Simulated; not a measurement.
# Na2Au4, PBE: a self-consistent calculation at fixed positions

Program: an electronic-structure code (development build), plane waves with its own PAW datasets. The cell is strained, with displaced atoms. It was generated, and needn't be a real material.

## Input

Lengths are in Å, energies in eV and positions fractional. Keys for the starting density, mixing and convergence are left out.

```yaml
crystal:
  lattice:
    - [-0.144648, 4.038678, 4.010805]
    - [3.860221, -0.076102, 3.94226]
    - [3.879359, 3.989271, -0.095241]
  atoms:
    - { symbol: Na, position: [0.989781, 0.001284, 0.013263] }
    - { symbol: Na, position: [0.268032, 0.195741, 0.272141] }
    - { symbol: Au, position: [0.625475, 0.61425, 0.608679] }
    - { symbol: Au, position: [0.135747, 0.642852, 0.569162] }
    - { symbol: Au, position: [0.594711, 0.676969, 0.089166] }
    - { symbol: Au, position: [0.600179, 0.09724, 0.656485] }
kpoints:
  mp_grid: { grid: [4, 4, 4], shift: [0.0, 0.5, 0.0] }
magnetization:
  spin_polarized: false
scf:
  occupations: { method: fermi_dirac }
  lower_state_search: "off"
hamiltonian:
  pseudopotentials: { kind: paw }
  xc: pbe
basis:
  ecutwfc: 420
```

## Result

- Free energy: -55571.6267 eV per cell, -9261.9378 eV per atom (its zero depends on the PAW datasets)
- Energy extrapolated to zero smearing: -55571.6046 eV per cell
- Valence electrons: 94
- k-points at the start of the run: 32
- Spin: not polarised

Electrons near each atom are the smooth valence density's integral over a sphere (radii in Å: Na 1.40, Au 1.40). The spheres may overlap, only waves up to 11 Å⁻¹ are summed, and the values aren't ionic charges.

| Atom | Electrons |
|---|---|
| Na 1 | 8.26 |
| Na 2 | 8.30 |
| Au 3 | 17.84 |
| Au 4 | 17.81 |
| Au 5 | 17.95 |
| Au 6 | 17.94 |

Long-wave Fourier components of the smooth valence density, as its integral over the cell times exp(-iG·r), in electrons:

| h k l | d, Å | Re | Im |
|---|---|---|---|
| 1 0 0 | 4.727 | -19.3 | 9.95 |
| 0 0 1 | 4.649 | -14.8 | 12.6 |
| 0 1 0 | 4.618 | -5.11 | 19.8 |
| 1 1 1 | 4.502 | -12.0 | -16.4 |
| 1 0 1 | 4.050 | -8.81 | -0.02 |
| 1 1 0 | 4.021 | -2.94 | -2.08 |
| 0 1 1 | 3.938 | 7.70 | -1.61 |
| 1 0 -1 | 2.874 | 13.1 | 8.82 |
| 1 -1 0 | 2.869 | 10.8 | 2.06 |
| 0 1 -1 | 2.865 | 13.4 | -0.10 |
| 2 1 1 | 2.843 | 12.2 | 3.33 |
| 1 1 2 | 2.780 | 12.2 | -2.59 |
| 1 2 1 | 2.757 | 12.6 | -5.25 |
| 2 0 1 | 2.461 | 23.6 | 19.4 |

This state isn't known to be the ground state.
